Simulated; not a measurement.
# K2H2F4, PBE: a self-consistent calculation at fixed positions

Program: an electronic-structure code (development build), plane waves with its own PAW datasets. The cell is a slab in vacuum. It was generated, and needn't be a real material.

## Input

Lengths are in Å, energies in eV and positions fractional. Keys for the starting density, mixing and convergence are left out.

```yaml
crystal:
  lattice:
    - [5.370129, 0.0, 0.0]
    - [-0.782211, -5.274276, 0.0]
    - [0.0, 0.0, 15.96879]
  atoms:
    - { symbol: K, position: [0.81483, 0.187679, 0.090703] }
    - { symbol: K, position: [0.317319, 0.663877, 0.093435] }
    - { symbol: H, position: [0.561267, 0.412858, 0.224087] }
    - { symbol: H, position: [0.057889, 0.929699, 0.218868] }
    - { symbol: F, position: [0.06659, 0.9337, 0.029155] }
    - { symbol: F, position: [0.904098, 0.052633, 0.21936] }
    - { symbol: F, position: [0.549414, 0.416467, 0.150587] }
    - { symbol: F, position: [0.201254, 0.789349, 0.215886] }
kpoints:
  mp_grid: { grid: [4, 4, 1], shift: [0.5, 0.5, 0.0] }
magnetization:
  spin_polarized: false
scf:
  occupations: { method: fermi_dirac }
  lower_state_search: "off"
hamiltonian:
  pseudopotentials: { kind: paw }
  xc: pbe
basis:
  ecutwfc: 420
```

## Result

- Free energy: -6342.9552 eV per cell, -792.8694 eV per atom (its zero depends on the PAW datasets)
- Energy extrapolated to zero smearing: -6342.9552 eV per cell
- Valence electrons: 48
- k-points at the start of the run: 8
- Spin: not polarised

Electrons near each atom are the smooth valence density's integral over a sphere (radii in Å: K 1.40, H 0.66, F 0.96). The spheres may overlap, only waves up to 11 Å⁻¹ are summed, and the values aren't ionic charges.

| Atom | Electrons |
|---|---|
| K 1 | 8.03 |
| K 2 | 8.07 |
| H 3 | 0.54 |
| H 4 | 0.92 |
| F 5 | 6.68 |
| F 6 | 6.78 |
| F 7 | 6.72 |
| F 8 | 6.77 |

Long-wave Fourier components of the smooth valence density, as its integral over the cell times exp(-iG·r), in electrons:

| h k l | d, Å | Re | Im |
|---|---|---|---|
| 0 0 1 | 15.969 | 28.6 | -32.0 |
| 0 0 2 | 7.984 | -3.45 | -29.5 |
| 0 0 3 | 5.323 | -11.2 | -7.46 |
| 1 0 0 | 5.312 | 7.61 | -3.39 |
| 0 1 0 | 5.274 | 7.79 | 3.36 |
| 1 0 1 | 5.040 | 2.46 | -5.53 |
| 1 0 -1 | 5.040 | 5.41 | 1.33 |
| 0 1 1 | 5.008 | 5.51 | -2.57 |
| 0 1 -1 | 5.008 | 1.78 | 5.19 |
| 1 0 2 | 4.423 | 0.46 | 0.21 |
| 1 0 -2 | 4.423 | 1.15 | -1.59 |
| 0 1 2 | 4.401 | -0.69 | 0.34 |
| 0 1 -2 | 4.401 | 0.50 | -1.56 |
| 1 -1 0 | 4.052 | -0.50 | 1.34 |

This state isn't known to be the ground state.
